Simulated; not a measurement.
# Ga6KAgCs2, revPBE: a self-consistent calculation at fixed positions

Program: an electronic-structure code (development build), plane waves with its own PAW datasets. The cell is a known structure type with other elements put in, at an estimated volume. It was generated, and needn't be a real material.

## Input

Lengths are in Å, energies in eV and positions fractional. Keys for the starting density, mixing and convergence are left out.

```yaml
crystal:
  lattice:
    - [0.0, 4.938611, 4.938611]
    - [4.938611, 0.0, 4.938611]
    - [4.938611, 4.938611, 0.0]
  atoms:
    - { symbol: Ga, position: [0.77, 0.23, 0.23] }
    - { symbol: Ga, position: [0.23, 0.77, 0.23] }
    - { symbol: Ga, position: [0.23, 0.77, 0.77] }
    - { symbol: Ga, position: [0.77, 0.23, 0.77] }
    - { symbol: Ga, position: [0.23, 0.23, 0.77] }
    - { symbol: Ga, position: [0.77, 0.77, 0.23] }
    - { symbol: K, position: [0.5, 0.5, 0.5] }
    - { symbol: Ag, position: [0.0, 0.0, 0.0] }
    - { symbol: Cs, position: [0.25, 0.25, 0.25] }
    - { symbol: Cs, position: [0.75, 0.75, 0.75] }
kpoints:
  mp_grid: { grid: [3, 3, 3], shift: [0.0, 0.0, 0.0] }
magnetization:
  spin_polarized: false
scf:
  occupations: { method: fermi_dirac, width: 0.1085 }
  lower_state_search: "off"
hamiltonian:
  pseudopotentials: { kind: paw }
  xc: revpbe
basis:
  ecutwfc: 420
```

## Result

- Free energy: -43204.0133 eV per cell, -4320.4013 eV per atom (its zero depends on the PAW datasets)
- Energy extrapolated to zero smearing: -43203.7690 eV per cell
- Valence electrons: 124
- k-points at the start of the run: 4
- Spin: not polarised

Electrons near each atom are the smooth valence density's integral over a sphere (radii in Å: Ga 1.40, K 1.40, Ag 1.40, Cs 1.40). The spheres may overlap, only waves up to 11 Å⁻¹ are summed, and the values aren't ionic charges.

| Atom | Electrons |
|---|---|
| Ga 1 | 12.12 |
| Ga 2 | 12.12 |
| Ga 3 | 12.12 |
| Ga 4 | 12.12 |
| Ga 5 | 12.12 |
| Ga 6 | 12.12 |
| K 7 | 8.32 |
| Ag 8 | 19.00 |
| Cs 9 | 6.68 |
| Cs 10 | 6.68 |

Long-wave Fourier components of the smooth valence density, as its integral over the cell times exp(-iG·r), in electrons:

| h k l | d, Å | Re | Im |
|---|---|---|---|
| 0 0 1 | 5.703 | 17.9 | 0.00 |
| 0 1 0 | 5.703 | 17.9 | 0.00 |
| 1 0 0 | 5.703 | 17.9 | 0.00 |
| 1 1 1 | 5.703 | 17.9 | 0.00 |
| 0 1 1 | 4.939 | 34.5 | 0.00 |
| 1 0 1 | 4.939 | 34.5 | 0.00 |
| 1 1 0 | 4.939 | 34.5 | 0.00 |
| 0 1 -1 | 3.492 | 9.04 | 0.00 |
| 1 0 -1 | 3.492 | 9.04 | 0.00 |
| 1 1 2 | 3.492 | 9.04 | 0.00 |
| 1 -1 0 | 3.492 | 9.04 | 0.00 |
| 1 2 1 | 3.492 | 9.04 | 0.00 |
| 2 1 1 | 3.492 | 9.04 | 0.00 |
| 0 1 2 | 2.978 | 5.45 | 0.00 |

This state isn't known to be the ground state.
